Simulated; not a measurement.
# SiCH, PBE: a self-consistent calculation at fixed positions

Program: an electronic-structure code (development build), plane waves with its own PAW datasets. The system is an isolated atom, molecule or cluster in a periodic box.

## Input

Lengths are in Å, energies in eV and positions fractional. Keys for the starting density, mixing and convergence are left out.

```yaml
crystal:
  lattice:
    - [10.584362, 0.0, 0.0]
    - [0.0, 11.786556, 0.0]
    - [0.0, 0.0, 11.106977]
  atoms:
    - { symbol: Si, position: [0.460301971, 0.411113468, 0.548014076], spin: 1.0 }
    - { symbol: C, position: [0.506924538, 0.513697422, 0.48873716] }
    - { symbol: H, position: [0.539698029, 0.588886532, 0.451985924] }
kpoints:
  mp_grid: { grid: [1, 1, 1], shift: [0.0, 0.0, 0.0] }
magnetization:
  spin_polarized: true
scf:
  occupations: { method: fermi_dirac }
hamiltonian:
  pseudopotentials: { kind: paw }
  xc: pbe
basis:
  ecutwfc: 420
```

## Result

- Free energy: -896.1146 eV per cell, -298.7049 eV per atom (its zero depends on the PAW datasets)
- Energy extrapolated to zero smearing: -896.0667 eV per cell
- Valence electrons: 9
- k-points at the start of the run: 1
- Spin: collinear
- Total spin moment of the cell: about 1.0 μB

Electrons near each atom are the smooth valence density's integral over a sphere (radii in Å: Si 1.40, C 1.06, H 0.66). The spheres may overlap, only waves up to 11 Å⁻¹ are summed, and the values aren't ionic charges. The spin moments are the program's own, from other spheres that don't overlap.

| Atom | Electrons | Spin moment, μB |
|---|---|---|
| Si 1 | 4.06 | 0.02 |
| C 2 | 4.20 | 0.12 |
| H 3 | 0.92 | 0.00 |

Long-wave Fourier components of the smooth valence density, as its integral over the cell times exp(-iG·r), in electrons:

| h k l | d, Å | Re | Im |
|---|---|---|---|
| 0 1 0 | 11.787 | -7.78 | -1.14 |
| 0 0 1 | 11.107 | -8.23 | 0.56 |
| 1 0 0 | 10.584 | -8.21 | -0.51 |
| 0 1 1 | 8.083 | 7.89 | 0.58 |
| 0 1 -1 | 8.083 | 6.45 | 1.26 |
| 1 1 0 | 7.875 | 6.59 | 1.26 |
| 1 -1 0 | 7.875 | 7.69 | -0.59 |
| 1 0 1 | 7.662 | 7.86 | -0.03 |
| 1 0 -1 | 7.662 | 7.22 | 0.85 |
| 1 1 1 | 6.424 | -6.99 | -0.86 |
| 1 1 -1 | 6.424 | -5.24 | -1.15 |
| 1 -1 1 | 6.424 | -6.68 | 0.85 |
| 1 -1 -1 | 6.424 | -7.47 | 0.11 |
| 0 2 0 | 5.893 | 5.10 | 1.17 |

This state isn't known to be the ground state.
